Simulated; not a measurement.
# O6Sr2ReDy, PBE: a self-consistent calculation at fixed positions

Program: an electronic-structure code (development build), plane waves with its own PAW datasets. The cell is disordered. It was generated, and needn't be a real material.

## Input

Lengths are in Å, energies in eV and positions fractional. Keys for the starting density, mixing and convergence are left out.

```yaml
crystal:
  lattice:
    - [5.87586, 0.239695, 0.577289]
    - [1.774584, 4.69738, 0.151298]
    - [-0.468979, -0.030007, 5.306501]
  atoms:
    - { symbol: O, position: [0.724595, 0.536168, 0.292382] }
    - { symbol: O, position: [0.324834, 0.274483, 0.645811] }
    - { symbol: O, position: [0.791828, 0.546622, 0.595681] }
    - { symbol: O, position: [0.042208, 0.311128, 0.739296] }
    - { symbol: O, position: [0.554567, 0.822783, 0.117691] }
    - { symbol: O, position: [0.027915, 0.69623, 0.901943] }
    - { symbol: Sr, position: [0.174539, 0.276978, 0.187676] }
    - { symbol: Sr, position: [0.685767, 0.251444, 0.932708] }
    - { symbol: Re, position: [0.673187, 0.016783, 0.432609] }
    - { symbol: Dy, position: [0.314752, 0.780378, 0.610274] }
kpoints:
  mp_grid: { grid: [4, 4, 4], shift: [0.0, 0.5, 0.5] }
magnetization:
  spin_polarized: false
scf:
  occupations: { method: fermi_dirac }
  lower_state_search: "off"
hamiltonian:
  pseudopotentials: { kind: paw }
  xc: pbe
basis:
  ecutwfc: 420
```

## Result

- Free energy: -31950.7235 eV per cell, -3195.0724 eV per atom (its zero depends on the PAW datasets)
- Energy extrapolated to zero smearing: -31950.2734 eV per cell
- Valence electrons: 91
- k-points at the start of the run: 32
- Spin: not polarised

Electrons near each atom are the smooth valence density's integral over a sphere (radii in Å: O 0.95, Sr 1.40, Re 1.40, Dy 1.40). The spheres may overlap, only waves up to 11 Å⁻¹ are summed, and the values aren't ionic charges.

| Atom | Electrons |
|---|---|
| O 1 | 5.53 |
| O 2 | 5.59 |
| O 3 | 5.51 |
| O 4 | 5.55 |
| O 5 | 5.55 |
| O 6 | 5.46 |
| Sr 7 | 8.19 |
| Sr 8 | 8.27 |
| Re 9 | 13.44 |
| Dy 10 | 17.89 |

Long-wave Fourier components of the smooth valence density, as its integral over the cell times exp(-iG·r), in electrons:

| h k l | d, Å | Re | Im |
|---|---|---|---|
| 1 0 0 | 5.435 | -8.15 | 0.85 |
| 0 0 1 | 5.327 | -15.3 | 9.05 |
| 0 1 0 | 4.621 | 0.92 | 3.26 |
| 1 1 0 | 4.497 | -6.47 | -6.80 |
| 1 0 1 | 3.829 | 22.3 | 8.62 |
| 1 0 -1 | 3.780 | -5.01 | -1.98 |
| 0 1 -1 | 3.510 | -1.88 | -3.69 |
| 0 1 1 | 3.472 | -8.69 | -12.0 |
| 1 1 1 | 3.437 | -1.12 | 14.3 |
| 1 1 -1 | 3.436 | -2.09 | -6.43 |
| 1 -1 0 | 2.989 | -14.8 | 5.42 |
| 2 1 0 | 2.890 | -10.2 | -3.47 |
| 2 0 0 | 2.718 | -16.3 | -5.73 |
| 0 0 2 | 2.663 | 1.46 | -12.3 |

This state isn't known to be the ground state.
